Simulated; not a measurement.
# Nb6Tl2, r2SCAN: a self-consistent calculation at fixed positions

Program: an electronic-structure code (development build), plane waves with its own PAW datasets. The cell is disordered. It was generated, and needn't be a real material.

## Input

Lengths are in Å, energies in eV and positions fractional. Keys for the starting density, mixing and convergence are left out.

```yaml
crystal:
  lattice:
    - [4.650242, 0.900075, -0.173208]
    - [-0.820623, 5.999551, 0.285513]
    - [-1.375216, -0.695042, 5.359477]
  atoms:
    - { symbol: Nb, position: [0.969712, 0.562208, 0.68465] }
    - { symbol: Nb, position: [0.87442, 0.733489, 0.219799] }
    - { symbol: Nb, position: [0.30136, 0.86764, 0.050906] }
    - { symbol: Nb, position: [0.471476, 0.459126, 0.282533] }
    - { symbol: Nb, position: [0.525219, 0.338388, 0.781171] }
    - { symbol: Nb, position: [0.966781, 0.241354, 0.211843] }
    - { symbol: Tl, position: [0.567852, 0.895874, 0.703913] }
    - { symbol: Tl, position: [0.023089, 0.014271, 0.608643] }
kpoints:
  mp_grid: { grid: [4, 3, 4], shift: [0.5, 0.5, 0.5] }
magnetization:
  spin_polarized: false
scf:
  occupations: { method: fermi_dirac }
  lower_state_search: "off"
hamiltonian:
  pseudopotentials: { kind: paw }
  xc: r2scan
basis:
  ecutwfc: 500
```

## Result

- Free energy: -50290.1792 eV per cell, -6286.2724 eV per atom (its zero depends on the PAW datasets)
- Energy extrapolated to zero smearing: -50290.0397 eV per cell
- Valence electrons: 104
- k-points at the start of the run: 24
- Spin: not polarised

Electrons near each atom are the smooth valence density's integral over a sphere (radii in Å: Nb 1.40, Tl 1.40). The spheres may overlap, only waves up to 11 Å⁻¹ are summed, and the values aren't ionic charges.

| Atom | Electrons |
|---|---|
| Nb 1 | 11.54 |
| Nb 2 | 11.64 |
| Nb 3 | 11.66 |
| Nb 4 | 11.51 |
| Nb 5 | 11.46 |
| Nb 6 | 11.50 |
| Tl 7 | 11.86 |
| Tl 8 | 12.02 |

Long-wave Fourier components of the smooth valence density, as its integral over the cell times exp(-iG·r), in electrons:

| h k l | d, Å | Re | Im |
|---|---|---|---|
| 0 1 0 | 6.051 | -0.14 | 5.84 |
| 0 0 1 | 5.316 | -0.94 | 2.45 |
| 1 0 0 | 4.516 | 4.43 | 3.92 |
| 1 0 -1 | 4.100 | -5.66 | 1.46 |
| 0 1 -1 | 4.055 | 1.30 | -4.73 |
| 0 1 1 | 3.935 | 0.29 | 9.65 |
| 1 1 0 | 3.694 | 4.59 | -2.51 |
| 1 -1 0 | 3.549 | 5.16 | -7.33 |
| 1 1 -1 | 3.495 | 7.72 | 3.19 |
| 1 -1 -1 | 3.301 | -13.7 | 6.87 |
| 0 2 0 | 3.025 | 2.35 | 14.8 |
| 1 0 1 | 3.024 | -7.22 | -11.3 |
| 1 1 1 | 2.717 | -2.99 | -10.9 |
| 1 -1 1 | 2.693 | -3.98 | -10.9 |

This state isn't known to be the ground state.
